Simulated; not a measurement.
# AgBiSe2Yb4Ge4Mn4, PBE: a self-consistent calculation at fixed positions

Program: an electronic-structure code (development build), plane waves with its own PAW datasets. The cell is a stack of two films. It was generated, and needn't be a real material.

## Input

Lengths are in Å, energies in eV and positions fractional. Keys for the starting density, mixing and convergence are left out.

```yaml
crystal:
  lattice:
    - [4.265694, 0.019092, -0.031335]
    - [-0.03481, -7.703845, -0.012579]
    - [-0.086521, 0.019044, 11.762876]
  atoms:
    - { symbol: Ag, position: [0.295325, 0.854075, 0.113851] }
    - { symbol: Bi, position: [0.294505, 0.35529, 0.152666] }
    - { symbol: Se, position: [0.825721, 0.617015, 0.115522] }
    - { symbol: Se, position: [0.809407, 0.064207, 0.151028] }
    - { symbol: Yb, position: [0.472971, 0.021625, 0.418603] }
    - { symbol: Yb, position: [0.985723, 0.529637, 0.765999] }
    - { symbol: Yb, position: [0.565031, 0.55252, 0.505492] }
    - { symbol: Yb, position: [0.002496, 0.014853, 0.878606] }
    - { symbol: Ge, position: [0.454671, 0.330322, 0.889845] }
    - { symbol: Ge, position: [0.975442, 0.251424, 0.573613] }
    - { symbol: Ge, position: [0.518425, 0.833704, 0.705166] }
    - { symbol: Ge, position: [0.949628, 0.786437, 0.36708] }
    - { symbol: Mn, position: [0.487546, 0.182924, 0.676608] }
    - { symbol: Mn, position: [0.989155, 0.409095, 0.341218] }
    - { symbol: Mn, position: [0.458214, 0.674612, 0.933027] }
    - { symbol: Mn, position: [0.044162, 0.891292, 0.593175] }
kpoints:
  mp_grid: { grid: [4, 3, 2], shift: [0.5, 0.5, 0.0] }
magnetization:
  spin_polarized: false
scf:
  occupations: { method: fermi_dirac }
  lower_state_search: "off"
hamiltonian:
  pseudopotentials: { kind: paw }
  xc: pbe
basis:
  ecutwfc: 420
```

## Result

- Free energy: -118876.6042 eV per cell, -7429.7878 eV per atom (its zero depends on the PAW datasets)
- Energy extrapolated to zero smearing: -118875.9813 eV per cell
- Valence electrons: 278
- k-points at the start of the run: 12
- Spin: not polarised

Electrons near each atom are the smooth valence density's integral over a sphere (radii in Å: Ag 1.40, Bi 1.40, Se 1.40, Yb 1.40, Ge 1.40, Mn 1.40). The spheres may overlap, only waves up to 11 Å⁻¹ are summed, and the values aren't ionic charges.

| Atom | Electrons |
|---|---|
| Ag 1 | 18.04 |
| Bi 2 | 12.77 |
| Se 3 | 14.92 |
| Se 4 | 14.89 |
| Yb 5 | 21.99 |
| Yb 6 | 21.98 |
| Yb 7 | 21.97 |
| Yb 8 | 21.90 |
| Ge 9 | 12.80 |
| Ge 10 | 12.94 |
| Ge 11 | 12.93 |
| Ge 12 | 12.79 |
| Mn 13 | 14.25 |
| Mn 14 | 14.10 |
| Mn 15 | 14.14 |
| Mn 16 | 14.26 |

Long-wave Fourier components of the smooth valence density, as its integral over the cell times exp(-iG·r), in electrons:

| h k l | d, Å | Re | Im |
|---|---|---|---|
| 0 0 1 | 11.762 | -9.46 | 14.5 |
| 0 1 0 | 7.704 | 7.98 | 14.5 |
| 0 1 -1 | 6.454 | -5.81 | 11.5 |
| 0 1 1 | 6.434 | 4.11 | 4.31 |
| 0 0 2 | 5.881 | 6.25 | -6.68 |
| 0 1 -2 | 4.682 | 2.36 | 14.9 |
| 0 1 2 | 4.667 | 7.63 | 6.32 |
| 1 0 0 | 4.265 | 5.07 | 1.37 |
| 1 0 -1 | 4.029 | 4.17 | -10.7 |
| 1 0 1 | 3.991 | 11.5 | -14.4 |
| 0 0 3 | 3.921 | -35.0 | -23.8 |
| 0 2 0 | 3.852 | 32.2 | 3.55 |
| 1 -1 0 | 3.746 | 1.90 | -11.6 |
| 1 1 0 | 3.717 | -4.68 | -11.3 |

This state isn't known to be the ground state.
